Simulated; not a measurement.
# NiSnF6, PBE +U: a self-consistent calculation at fixed positions

Program: an electronic-structure code (development build), plane waves with its own PAW datasets. The cell is a slab in vacuum. It was generated, and needn't be a real material.

## Input

Lengths are in Å, energies in eV and positions fractional. Keys for the starting density, mixing and convergence are left out.

```yaml
crystal:
  lattice:
    - [5.248257, 0.0, 0.0]
    - [2.403147, -4.33683, 0.0]
    - [0.0, 0.0, 11.391365]
  atoms:
    - { symbol: Ni, position: [0.483186, 0.419028, 0.074136] }
    - { symbol: Sn, position: [0.794305, 0.691793, 0.24748] }
    - { symbol: F, position: [0.258289, 0.910283, 0.045074] }
    - { symbol: F, position: [0.052295, 0.945624, 0.280857] }
    - { symbol: F, position: [0.063192, 0.369983, 0.17444] }
    - { symbol: F, position: [0.645582, 0.903827, 0.065164] }
    - { symbol: F, position: [0.586722, 0.485845, 0.248905] }
    - { symbol: F, position: [0.468757, 0.105566, 0.349566] }
kpoints:
  mp_grid: { grid: [4, 4, 1], shift: [0.0, 0.0, 0.0] }
magnetization:
  spin_polarized: true
scf:
  occupations: { method: fermi_dirac }
hamiltonian:
  pseudopotentials: { kind: paw }
  xc: pbe
  hubbard:
    projectors: all-electron-ortho-atomic
    sites: [{ species: Ni, l: d, u_eff: 1.77 }]
basis:
  ecutwfc: 420
```

## Result

- Free energy: -16706.5913 eV per cell, -2088.3239 eV per atom (its zero depends on the PAW datasets)
- Energy extrapolated to zero smearing: -16706.5395 eV per cell
- Valence electrons: 74
- k-points at the start of the run: 10
- Spin: collinear
- Total spin moment of the cell: about 2.0 μB

Electrons near each atom are the smooth valence density's integral over a sphere (radii in Å: Ni 1.38, Sn 1.40, F 0.96). The spheres may overlap, only waves up to 11 Å⁻¹ are summed, and the values aren't ionic charges. The spin moments are the program's own, from other spheres that don't overlap.

| Atom | Electrons | Spin moment, μB |
|---|---|---|
| Ni 1 | 16.64 | 1.50 |
| Sn 2 | 12.89 | 0.00 |
| F 3 | 6.55 | 0.23 |
| F 4 | 6.57 | 0.00 |
| F 5 | 6.81 | 0.01 |
| F 6 | 6.60 | 0.09 |
| F 7 | 6.77 | 0.03 |
| F 8 | 6.56 | 0.00 |

Eigenvalues of the Hubbard occupation matrices (spin up; spin down):

- Ni 1 3d: 0.99 1.00 1.00 1.00 1.00; 0.12 0.31 0.99 1.00 1.00

Long-wave Fourier components of the smooth valence density, as the integral over the cell of the density times exp(-iG·r), in electrons:

| h k l | d, Å | Re | Im |
|---|---|---|---|
| 0 0 1 | 11.391 | 26.5 | -51.1 |
| 0 0 2 | 5.696 | -10.2 | -18.4 |
| 1 0 0 | 4.591 | -16.4 | 4.39 |
| 1 1 0 | 4.388 | 0.19 | 1.94 |
| 0 1 0 | 4.337 | -5.63 | 2.17 |
| 1 0 1 | 4.258 | -4.82 | 2.32 |
| 1 0 -1 | 4.258 | -19.1 | -7.72 |
| 1 1 1 | 4.095 | 7.46 | 4.81 |
| 1 1 -1 | 4.095 | 8.00 | -2.16 |
| 0 1 1 | 4.053 | -5.45 | 5.90 |
| 0 1 -1 | 4.053 | -10.5 | -5.95 |
| 0 0 3 | 3.797 | 11.0 | -5.10 |
| 1 0 2 | 3.574 | -15.8 | -4.68 |
| 1 0 -2 | 3.574 | -14.5 | -17.3 |

This state isn't known to be the ground state.
